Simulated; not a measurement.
# Ru3Pr2Ge4, r2SCAN: a self-consistent calculation at fixed positions

Program: an electronic-structure code (development build), plane waves with its own PAW datasets. The cell is a crystal's, with a point defect. It was generated, and needn't be a real material.

## Input

Lengths are in Å, energies in eV and positions fractional. Keys for the starting density, mixing and convergence are left out.

```yaml
crystal:
  lattice:
    - [-2.146833, 2.181337, 5.085256]
    - [4.290709, 0.002576, -0.002354]
    - [2.151985, 6.442698, -5.039969]
  atoms:
    - { symbol: Ru, position: [0.113949, 0.227421, 0.630532] }
    - { symbol: Ru, position: [0.371651, 0.711312, 0.855463] }
    - { symbol: Ru, position: [0.90505, 0.827116, 0.401679] }
    - { symbol: Pr, position: [0.001679, 0.998882, 0.011839] }
    - { symbol: Pr, position: [0.53984, 0.993104, 0.512604] }
    - { symbol: Ge, position: [0.043497, 0.417845, 0.303611] }
    - { symbol: Ge, position: [0.556262, 0.364255, 0.799466] }
    - { symbol: Ge, position: [0.436279, 0.624675, 0.191424] }
    - { symbol: Ge, position: [0.941353, 0.585018, 0.724701] }
kpoints:
  mp_grid: { grid: [4, 5, 3], shift: [0.5, 0.5, 0.5] }
magnetization:
  spin_polarized: false
scf:
  occupations: { method: fermi_dirac, width: 0.0811 }
  lower_state_search: standard
hamiltonian:
  pseudopotentials: { kind: paw }
  xc: r2scan
basis:
  ecutwfc: 500
```

## Result

- Free energy: -48782.1571 eV per cell, -5420.2397 eV per atom (its zero depends on the PAW datasets)
- Energy extrapolated to zero smearing: -48781.9019 eV per cell
- Valence electrons: 130
- k-points at the start of the run: 30
- Spin: not polarised

Electrons near each atom are the smooth valence density's integral over a sphere (radii in Å: Ru 1.40, Pr 1.40, Ge 1.40). The spheres may overlap, only waves up to 11 Å⁻¹ are summed, and the values aren't ionic charges.

| Atom | Electrons |
|---|---|
| Ru 1 | 15.25 |
| Ru 2 | 15.25 |
| Ru 3 | 15.19 |
| Pr 4 | 10.34 |
| Pr 5 | 10.36 |
| Ge 6 | 13.20 |
| Ge 7 | 13.38 |
| Ge 8 | 12.87 |
| Ge 9 | 13.47 |

Long-wave Fourier components of the smooth valence density, as its integral over the cell times exp(-iG·r), in electrons:

| h k l | d, Å | Re | Im |
|---|---|---|---|
| 0 0 1 | 7.907 | -10.7 | 14.8 |
| 1 0 0 | 5.349 | 12.7 | -8.19 |
| 1 0 -1 | 5.072 | -18.8 | -0.54 |
| 1 0 1 | 3.983 | -14.5 | -14.5 |
| 0 0 2 | 3.953 | -21.2 | 11.0 |
| 1 -1 -1 | 3.953 | -15.6 | 7.55 |
| 0 1 0 | 3.950 | -14.6 | 10.3 |
| 0 1 1 | 3.779 | 2.25 | 3.19 |
| 1 -1 0 | 3.777 | 6.66 | 13.0 |
| 1 0 -2 | 3.657 | 9.62 | 7.98 |
| 1 -1 -2 | 3.336 | 2.00 | 7.70 |
| 0 1 -1 | 3.331 | -16.1 | 10.4 |
| 0 1 2 | 3.043 | 24.5 | -1.46 |
| 1 -1 1 | 3.040 | 18.4 | -2.12 |

This state isn't known to be the ground state.
